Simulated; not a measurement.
# Tl3Sm3Mg3, a composed functional: a self-consistent calculation at fixed positions

Program: an electronic-structure code (development build), plane waves with its own PAW datasets. The cell is disordered. It was generated, and needn't be a real material.

## Input

Lengths are in Å, energies in eV and positions fractional. Keys for the starting density, mixing and convergence are left out.

```yaml
crystal:
  lattice:
    - [6.440877, -1.09946, -0.093351]
    - [0.744058, 6.037393, 0.344279]
    - [-0.159919, 1.17271, 6.033862]
  atoms:
    - { symbol: Tl, position: [0.160264, 0.38215, 0.514807] }
    - { symbol: Tl, position: [0.532268, 0.059674, 0.115541] }
    - { symbol: Tl, position: [0.510397, 0.650638, 0.013247] }
    - { symbol: Sm, position: [0.61952, 0.632525, 0.532993] }
    - { symbol: Sm, position: [0.144595, 0.898234, 0.432004] }
    - { symbol: Sm, position: [0.964903, 0.749042, 0.950353] }
    - { symbol: Mg, position: [0.778328, 0.202894, 0.427376] }
    - { symbol: Mg, position: [0.214081, 0.331743, 0.088569] }
    - { symbol: Mg, position: [0.874664, 0.251227, 0.84628] }
kpoints:
  mp_grid: { grid: [3, 3, 3], shift: [0.0, 0.0, 0.5] }
magnetization:
  spin_polarized: false
scf:
  occupations: { method: gaussian, width: 0.0146 }
  lower_state_search: "off"
hamiltonian:
  pseudopotentials: { kind: paw }
  xc: { exchange: rpw86, correlation: pbe }
basis:
  ecutwfc: 420
```

## Result

- Free energy: -65283.1397 eV per cell, -7253.6822 eV per atom (its zero depends on the PAW datasets)
- Energy extrapolated to zero smearing: -65283.1383 eV per cell
- Valence electrons: 117
- k-points at the start of the run: 14
- Spin: not polarised

Electrons near each atom are the smooth valence density's integral over a sphere (radii in Å: Tl 1.40, Sm 1.40, Mg 1.40). The spheres may overlap, only waves up to 11 Å⁻¹ are summed, and the values aren't ionic charges.

| Atom | Electrons |
|---|---|
| Tl 1 | 11.48 |
| Tl 2 | 11.50 |
| Tl 3 | 11.51 |
| Sm 4 | 13.77 |
| Sm 5 | 13.80 |
| Sm 6 | 13.78 |
| Mg 7 | 9.08 |
| Mg 8 | 9.20 |
| Mg 9 | 9.12 |

Long-wave Fourier components of the smooth valence density, as its integral over the cell times exp(-iG·r), in electrons:

| h k l | d, Å | Re | Im |
|---|---|---|---|
| 1 0 0 | 6.515 | 5.69 | 1.60 |
| 0 0 1 | 5.956 | 0.34 | -7.05 |
| 0 1 0 | 5.910 | -4.51 | 3.21 |
| 0 1 1 | 4.808 | -2.49 | -6.67 |
| 1 0 -1 | 4.539 | 4.29 | -7.14 |
| 1 -1 0 | 4.446 | 5.57 | 8.27 |
| 1 1 0 | 4.312 | 2.33 | -6.23 |
| 1 0 1 | 4.265 | -14.7 | 11.3 |
| 1 -1 -1 | 4.016 | -0.17 | -3.33 |
| 0 1 -1 | 3.769 | 4.69 | 13.0 |
| 1 1 1 | 3.736 | -7.82 | 17.9 |
| 1 1 -1 | 3.291 | -19.1 | 9.32 |
| 2 0 0 | 3.257 | 4.34 | -18.3 |
| 1 -1 1 | 3.235 | -4.33 | 3.34 |

This state isn't known to be the ground state.
